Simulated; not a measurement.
# Ge2Ga2, PBE: a self-consistent calculation at fixed positions

Program: an electronic-structure code (development build), plane waves with its own PAW datasets. The cell is a known structure type with other elements put in, then strained and with its atoms displaced. It was generated, and needn't be a real material.

## Input

Lengths are in Å, energies in eV and positions fractional. Keys for the starting density, mixing and convergence are left out.

```yaml
crystal:
  lattice:
    - [5.021564, -0.067053, -0.006542]
    - [-0.062886, 4.67182, 0.009739]
    - [-0.003508, 0.005569, 2.630027]
  atoms:
    - { symbol: Ge, position: [0.003532, 0.452736, 0.228459] }
    - { symbol: Ge, position: [0.506846, 0.030977, 0.899154] }
    - { symbol: Ga, position: [0.035757, 0.040541, 0.08427] }
    - { symbol: Ga, position: [0.553161, 0.472335, 0.068477] }
kpoints:
  mp_grid: { grid: [4, 4, 7], shift: [0.5, 0.5, 0.5] }
magnetization:
  spin_polarized: false
scf:
  occupations: { method: fermi_dirac }
  lower_state_search: "off"
hamiltonian:
  pseudopotentials: { kind: paw }
  xc: pbe
basis:
  ecutwfc: 420
```

## Result

- Free energy: -16151.5732 eV per cell, -4037.8933 eV per atom (its zero depends on the PAW datasets)
- Energy extrapolated to zero smearing: -16151.5456 eV per cell
- Valence electrons: 54
- k-points at the start of the run: 56
- Spin: not polarised

Electrons near each atom are the smooth valence density's integral over a sphere (radii in Å: Ge 1.40, Ga 1.40). The spheres may overlap, only waves up to 11 Å⁻¹ are summed, and the values aren't ionic charges.

| Atom | Electrons |
|---|---|
| Ge 1 | 13.59 |
| Ge 2 | 13.40 |
| Ga 3 | 12.72 |
| Ga 4 | 12.59 |

Long-wave Fourier components of the smooth valence density, as its integral over the cell times exp(-iG·r), in electrons:

| h k l | d, Å | Re | Im |
|---|---|---|---|
| 1 0 0 | 5.020 | 0.34 | 1.42 |
| 0 1 0 | 4.670 | 0.10 | -10.3 |
| 1 -1 0 | 3.466 | -1.96 | -2.76 |
| 1 1 0 | 3.375 | -1.88 | -6.38 |
| 0 0 1 | 2.630 | 23.3 | -11.3 |
| 2 0 0 | 2.510 | 30.9 | -9.73 |
| 0 2 0 | 2.335 | 28.3 | 0.33 |
| 1 0 -1 | 2.332 | -5.47 | 14.9 |
| 1 0 1 | 2.327 | -5.81 | -12.7 |
| 0 1 1 | 2.296 | 1.89 | 7.25 |
| 0 1 -1 | 2.288 | 7.89 | -16.3 |
| 2 -1 0 | 2.236 | 2.82 | 7.79 |
| 2 1 0 | 2.187 | -0.96 | -5.53 |
| 1 -2 0 | 2.139 | 0.36 | -0.35 |

This state isn't known to be the ground state.
